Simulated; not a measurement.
# SnAu, PBE: a self-consistent calculation at fixed positions

Program: an electronic-structure code (development build), plane waves with its own PAW datasets. The cell is a known structure type with other elements put in, then strained and with its atoms displaced. It was generated, and needn't be a real material.

## Input

Lengths are in Å, energies in eV and positions fractional. Keys for the starting density, mixing and convergence are left out.

```yaml
crystal:
  lattice:
    - [3.403123, 0.087165, 0.069962]
    - [0.087165, 3.535053, 0.007696]
    - [0.069962, 0.007696, 3.43583]
  atoms:
    - { symbol: Sn, position: [0.943357, 0.976137, 0.012218] }
    - { symbol: Au, position: [0.443022, 0.476963, 0.547229] }
kpoints:
  mp_grid: { grid: [5, 5, 5], shift: [0.0, 0.5, 0.0] }
magnetization:
  spin_polarized: false
scf:
  occupations: { method: gaussian, width: 0.2149 }
  lower_state_search: "off"
hamiltonian:
  pseudopotentials: { kind: paw }
  xc: pbe
basis:
  ecutwfc: 420
```

## Result

- Free energy: -19173.5283 eV per cell, -9586.7641 eV per atom (its zero depends on the PAW datasets)
- Energy extrapolated to zero smearing: -19173.5187 eV per cell
- Valence electrons: 33
- k-points at the start of the run: 63
- Spin: not polarised

Electrons near each atom are the smooth valence density's integral over a sphere (radii in Å: Sn 1.40, Au 1.40). The spheres may overlap, only waves up to 11 Å⁻¹ are summed, and the values aren't ionic charges.

| Atom | Electrons |
|---|---|
| Sn 1 | 12.20 |
| Au 2 | 17.87 |

Long-wave Fourier components of the smooth valence density, as its integral over the cell times exp(-iG·r), in electrons:

| h k l | d, Å | Re | Im |
|---|---|---|---|
| 0 1 0 | 3.532 | -4.05 | -0.54 |
| 0 0 1 | 3.434 | -3.46 | 3.13 |
| 1 0 0 | 3.398 | -3.72 | -1.41 |
| 1 1 0 | 2.512 | 14.5 | 8.02 |
| 1 0 1 | 2.466 | 16.0 | 2.42 |
| 0 1 1 | 2.465 | 16.1 | -0.97 |
| 0 1 -1 | 2.458 | 15.1 | 5.57 |
| 1 -1 0 | 2.389 | 15.3 | 3.26 |
| 1 0 -1 | 2.367 | 13.0 | 8.21 |
| 1 1 1 | 2.059 | -2.25 | 0.76 |
| 1 1 -1 | 1.997 | -0.52 | -2.15 |
| 1 -1 1 | 1.986 | -1.77 | 1.24 |
| 1 -1 -1 | 1.937 | -1.00 | -1.85 |
| 0 2 0 | 1.766 | 9.48 | 2.87 |

This state isn't known to be the ground state.
